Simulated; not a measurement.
# In8N8Sc24, BLYP: a self-consistent calculation at fixed positions

Program: an electronic-structure code (development build), plane waves with its own PAW datasets. The cell is a slab in vacuum. It was generated, and needn't be a real material.

## Input

Lengths are in Å, energies in eV and positions fractional. Keys for the starting density, mixing and convergence are left out.

```yaml
crystal:
  lattice:
    - [4.355874, 0.0, 0.0]
    - [0.129247, -6.119297, 0.0]
    - [0.0, 0.0, 38.801655]
  atoms:
    - { symbol: In, position: [0.014138, 0.609523, 0.063363] }
    - { symbol: In, position: [0.019089, 0.079108, 0.150027] }
    - { symbol: In, position: [0.03576, 0.547181, 0.235043] }
    - { symbol: In, position: [0.021293, 0.01081, 0.318564] }
    - { symbol: In, position: [0.045491, 0.497293, 0.403845] }
    - { symbol: In, position: [0.060631, 0.963816, 0.488282] }
    - { symbol: In, position: [0.084542, 0.434252, 0.57343] }
    - { symbol: In, position: [0.067722, 0.915767, 0.658248] }
    - { symbol: "N", position: [0.48495, 0.094716, 0.063547] }
    - { symbol: "N", position: [0.528509, 0.575679, 0.146512] }
    - { symbol: "N", position: [0.515603, 0.043041, 0.232907] }
    - { symbol: "N", position: [0.534668, 0.513864, 0.319854] }
    - { symbol: "N", position: [0.54277, 0.996703, 0.402339] }
    - { symbol: "N", position: [0.558699, 0.480707, 0.488955] }
    - { symbol: "N", position: [0.575166, 0.945508, 0.573928] }
    - { symbol: "N", position: [0.572803, 0.414215, 0.657553] }
    - { symbol: Sc, position: [0.498424, 0.365636, 0.021676] }
    - { symbol: Sc, position: [0.522047, 0.842216, 0.106996] }
    - { symbol: Sc, position: [0.529212, 0.323967, 0.190963] }
    - { symbol: Sc, position: [0.54536, 0.774067, 0.276011] }
    - { symbol: Sc, position: [0.541903, 0.262645, 0.361409] }
    - { symbol: Sc, position: [0.557683, 0.734646, 0.445641] }
    - { symbol: Sc, position: [0.561477, 0.207334, 0.530756] }
    - { symbol: Sc, position: [0.579506, 0.679504, 0.616351] }
    - { symbol: Sc, position: [0.501281, 0.86379, 0.022587] }
    - { symbol: Sc, position: [0.504382, 0.343611, 0.105256] }
    - { symbol: Sc, position: [0.523403, 0.813824, 0.191417] }
    - { symbol: Sc, position: [0.520845, 0.27853, 0.276486] }
    - { symbol: Sc, position: [0.538671, 0.748298, 0.36098] }
    - { symbol: Sc, position: [0.557344, 0.227173, 0.447457] }
    - { symbol: Sc, position: [0.550966, 0.710077, 0.53147] }
    - { symbol: Sc, position: [0.565412, 0.175964, 0.615484] }
    - { symbol: Sc, position: [0.010212, 0.102793, 0.064183] }
    - { symbol: Sc, position: [0.014512, 0.557761, 0.150549] }
    - { symbol: Sc, position: [0.0244, 0.046895, 0.232761] }
    - { symbol: Sc, position: [0.03668, 0.51375, 0.319312] }
    - { symbol: Sc, position: [0.069889, 0.989341, 0.404153] }
    - { symbol: Sc, position: [0.069122, 0.472594, 0.487275] }
    - { symbol: Sc, position: [0.075552, 0.924724, 0.573384] }
    - { symbol: Sc, position: [0.08084, 0.4086, 0.658806] }
kpoints:
  mp_grid: { grid: [4, 3, 1], shift: [0.5, 0.0, 0.0] }
magnetization:
  spin_polarized: false
scf:
  occupations: { method: fermi_dirac }
  lower_state_search: "off"
hamiltonian:
  pseudopotentials: { kind: paw }
  xc: blyp
basis:
  ecutwfc: 420
```

## Result

- Free energy: -99433.4345 eV per cell, -2485.8359 eV per atom (its zero depends on the PAW datasets)
- Energy extrapolated to zero smearing: -99433.0312 eV per cell
- Valence electrons: 408
- k-points at the start of the run: 6
- Spin: not polarised

Electrons near each atom are the smooth valence density's integral over a sphere (radii in Å: In 1.40, N 1.02, Sc 1.40). The spheres may overlap, only waves up to 11 Å⁻¹ are summed, and the values aren't ionic charges.

| Atom | Electrons |
|---|---|
| In 1 | 11.71 |
| In 2 | 11.73 |
| In 3 | 11.74 |
| In 4 | 11.71 |
| In 5 | 11.73 |
| In 6 | 11.74 |
| In 7 | 11.72 |
| In 8 | 11.54 |
| N 9 | 4.97 |
| N 10 | 4.97 |
| N 11 | 4.95 |
| N 12 | 4.98 |
| N 13 | 4.95 |
| N 14 | 4.96 |
| N 15 | 4.97 |
| N 16 | 4.79 |
| Sc 17 | 9.50 |
| Sc 18 | 9.69 |
| Sc 19 | 9.68 |
| Sc 20 | 9.66 |
| Sc 21 | 9.71 |
| Sc 22 | 9.69 |
| Sc 23 | 9.65 |
| Sc 24 | 9.65 |
| Sc 25 | 9.62 |
| Sc 26 | 9.79 |
| Sc 27 | 9.79 |
| Sc 28 | 9.75 |
| Sc 29 | 9.81 |
| Sc 30 | 9.74 |
| Sc 31 | 9.80 |
| Sc 32 | 9.78 |
| Sc 33 | 9.82 |
| Sc 34 | 9.81 |
| Sc 35 | 9.80 |
| Sc 36 | 9.81 |
| Sc 37 | 9.83 |
| Sc 38 | 9.80 |
| Sc 39 | 9.80 |
| Sc 40 | 9.62 |

Long-wave Fourier components of the smooth valence density, as its integral over the cell times exp(-iG·r), in electrons:

| h k l | d, Å | Re | Im |
|---|---|---|---|
| 0 0 1 | 38.802 | -89.1 | -135 |
| 0 0 2 | 19.401 | 33.7 | -79.1 |
| 0 0 3 | 12.934 | 7.34 | -1.66 |
| 0 0 4 | 9.700 | -25.6 | -26.0 |
| 0 0 5 | 7.760 | 7.76 | -35.8 |
| 0 0 6 | 6.467 | 7.02 | -3.75 |
| 0 1 0 | 6.119 | -1.19 | -0.17 |
| 0 1 1 | 6.045 | 2.38 | -1.68 |
| 0 1 -1 | 6.045 | 0.43 | -2.77 |
| 0 1 2 | 5.836 | 1.11 | 0.54 |
| 0 1 -2 | 5.836 | 5.23 | 1.59 |
| 0 0 7 | 5.543 | -17.1 | -12.4 |
| 0 1 3 | 5.531 | -1.15 | -1.19 |
| 0 1 -3 | 5.531 | 0.70 | -2.32 |

This state isn't known to be the ground state.
